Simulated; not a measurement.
# Te2S2Pr2, PBE with spin-orbit coupling: a self-consistent calculation at fixed positions

Program: an electronic-structure code (development build), plane waves with its own PAW datasets. The cell is a known structure type with other elements put in, at an estimated volume. It was generated, and needn't be a real material.

## Input

Lengths are in Å, energies in eV and positions fractional. Keys for the starting density, mixing and convergence are left out.

```yaml
crystal:
  lattice:
    - [4.36858522, 0.0, 0.0]
    - [0.0, 4.36858522, 0.0]
    - [0.0, 0.0, 7.63683915]
  atoms:
    - { symbol: Te, position: [0.75, 0.25, 0.0] }
    - { symbol: Te, position: [0.25, 0.75, 0.0] }
    - { symbol: S, position: [0.25, 0.25, 0.6496] }
    - { symbol: S, position: [0.75, 0.75, 0.3504] }
    - { symbol: Pr, position: [0.25, 0.25, 0.23031], spin: 2, spin_axis: [0.0, 0.0, 1.0] }
    - { symbol: Pr, position: [0.75, 0.75, 0.76969], spin: 2, spin_axis: [0.0, 0.0, 1.0] }
kpoints:
  mp_grid: { grid: [4, 4, 3], shift: [0.0, 0.0, 0.5] }
magnetization:
  noncollinear: true
  spin_orbit: true
scf:
  occupations: { method: fermi_dirac, width: 0.0284 }
hamiltonian:
  pseudopotentials: { kind: paw_fr }
  xc: pbe
basis:
  ecutwfc: 420
```

## Result

- Free energy: -29655.6774 eV per cell, -4942.6129 eV per atom (its zero depends on the PAW datasets)
- Energy extrapolated to zero smearing: -29655.6628 eV per cell
- Valence electrons: 70
- k-points at the start of the run: 48 (the crystal's symmetry wasn't imposed)
- Spin: spinor wavefunctions
- Total spin moment of the cell: about (0.0, 0.0, 3.0) μB

Electrons near each atom are the smooth valence density's integral over a sphere (radii in Å: Te 1.40, S 1.32, Pr 1.40). The spheres may overlap, only waves up to 11 Å⁻¹ are summed, and the values aren't ionic charges. The spin moments are the program's own, under a smooth weight round each atom that overlaps its neighbours', so an atom can show some of a neighbour's spin and they needn't add up to the total.

| Atom | Electrons | Spin moment (x, y, z), μB |
|---|---|---|
| Te 1 | 14.52 | 0.00, 0.00, -0.03 |
| Te 2 | 14.52 | 0.00, 0.00, -0.04 |
| S 3 | 5.17 | 0.00, 0.00, -0.08 |
| S 4 | 5.17 | 0.00, 0.00, -0.08 |
| Pr 5 | 10.62 | 0.00, 0.00, 1.53 |
| Pr 6 | 10.62 | 0.00, 0.00, 1.53 |

Long-wave Fourier components of the smooth valence density, as its integral over the cell times exp(-iG·r), in electrons:

| h k l | d, Å | Re | Im |
|---|---|---|---|
| 0 0 1 | 7.637 | 25.5 | 0.00 |
| 0 0 2 | 3.818 | 5.88 | 0.00 |
| 0 1 1 | 3.792 | -8.76 | 0.00 |
| 0 1 -1 | 3.792 | 8.76 | 0.00 |
| 1 0 1 | 3.792 | -8.76 | 0.00 |
| 1 0 -1 | 3.792 | 8.76 | 0.00 |
| 1 1 0 | 3.089 | 2.12 | 0.00 |
| 1 -1 0 | 3.089 | -2.12 | 0.00 |
| 0 1 2 | 2.875 | -7.48 | 0.00 |
| 0 1 -2 | 2.875 | 7.48 | 0.00 |
| 1 0 2 | 2.875 | -7.48 | 0.00 |
| 1 0 -2 | 2.875 | 7.48 | 0.00 |
| 1 1 1 | 2.864 | 19.6 | 0.00 |
| 1 1 -1 | 2.864 | 19.6 | 0.00 |

This state isn't known to be the ground state. An open f shell has many self-consistent states, and a run often ends in a higher one.
